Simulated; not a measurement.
# OsCaBa2O6, r2SCAN: a self-consistent calculation at fixed positions

Program: an electronic-structure code (development build), plane waves with its own PAW datasets. The cell is a known structure type with other elements put in, at an estimated volume. It was generated, and needn't be a real material.

## Input

Lengths are in Å, energies in eV and positions fractional. Keys for the starting density, mixing and convergence are left out.

```yaml
crystal:
  lattice:
    - [0.0, 4.22101331, 4.22101331]
    - [4.22101331, 0.0, 4.22101331]
    - [4.22101331, 4.22101331, 0.0]
  symmetry: { detect: false, time_reversal: true }
  atoms:
    - { symbol: Os, position: [0.0, 0.0, 0.0], spin: 2.0 }
    - { symbol: Ca, position: [0.5, 0.5, 0.5] }
    - { symbol: Ba, position: [0.25, 0.25, 0.25] }
    - { symbol: Ba, position: [0.75, 0.75, 0.75] }
    - { symbol: O, position: [0.770077329, 0.229922671, 0.229922671] }
    - { symbol: O, position: [0.229922671, 0.770077329, 0.770077329] }
    - { symbol: O, position: [0.229922671, 0.770077329, 0.229922671] }
    - { symbol: O, position: [0.770077329, 0.229922671, 0.770077329] }
    - { symbol: O, position: [0.229922671, 0.229922671, 0.770077329] }
    - { symbol: O, position: [0.770077329, 0.770077329, 0.229922671] }
kpoints:
  mp_grid: { grid: [4, 4, 4], shift: [0.0, 0.0, 0.0] }
magnetization:
  spin_polarized: true
scf:
  occupations: { method: gaussian, width: 0.0137 }
hamiltonian:
  pseudopotentials: { kind: paw }
  xc: r2scan
basis:
  ecutwfc: 500
```

## Result

- Free energy: -28569.3911 eV per cell, -2856.9391 eV per atom (its zero depends on the PAW datasets)
- Energy extrapolated to zero smearing: -28569.3906 eV per cell
- Valence electrons: 82
- k-points at the start of the run: 36
- Spin: collinear
- Total spin moment of the cell: about 2.0 μB

Electrons near each atom are the smooth valence density's integral over a sphere (radii in Å: Os 1.40, Ca 1.40, Ba 1.40, O 0.95). The spheres may overlap, only waves up to 11 Å⁻¹ are summed, and the values aren't ionic charges. The spin moments are the program's own, from other spheres that don't overlap.

| Atom | Electrons | Spin moment, μB |
|---|---|---|
| Os 1 | 15.59 | 0.92 |
| Ca 2 | 8.75 | 0.01 |
| Ba 3 | 7.33 | 0.01 |
| Ba 4 | 7.33 | 0.01 |
| O 5 | 5.72 | 0.07 |
| O 6 | 5.72 | 0.07 |
| O 7 | 5.72 | 0.07 |
| O 8 | 5.72 | 0.07 |
| O 9 | 5.72 | 0.07 |
| O 10 | 5.72 | 0.07 |

Long-wave Fourier components of the smooth valence density, as its integral over the cell times exp(-iG·r), in electrons:

| h k l | d, Å | Re | Im |
|---|---|---|---|
| 0 0 1 | 4.874 | 8.79 | 0.00 |
| 0 1 0 | 4.874 | 8.79 | 0.00 |
| 1 0 0 | 4.874 | 8.79 | 0.00 |
| 1 1 1 | 4.874 | 8.79 | 0.00 |
| 0 1 1 | 4.221 | 18.5 | 0.00 |
| 1 0 1 | 4.221 | 18.5 | 0.00 |
| 1 1 0 | 4.221 | 18.5 | 0.00 |
| 0 1 -1 | 2.985 | 12.6 | 0.00 |
| 1 0 -1 | 2.985 | 12.6 | 0.00 |
| 1 1 2 | 2.985 | 12.6 | 0.00 |
| 1 2 1 | 2.985 | 12.6 | 0.00 |
| 1 -1 0 | 2.985 | 12.6 | 0.00 |
| 2 1 1 | 2.985 | 12.6 | 0.00 |
| 0 1 2 | 2.545 | 1.51 | 0.00 |

This state isn't known to be the ground state.
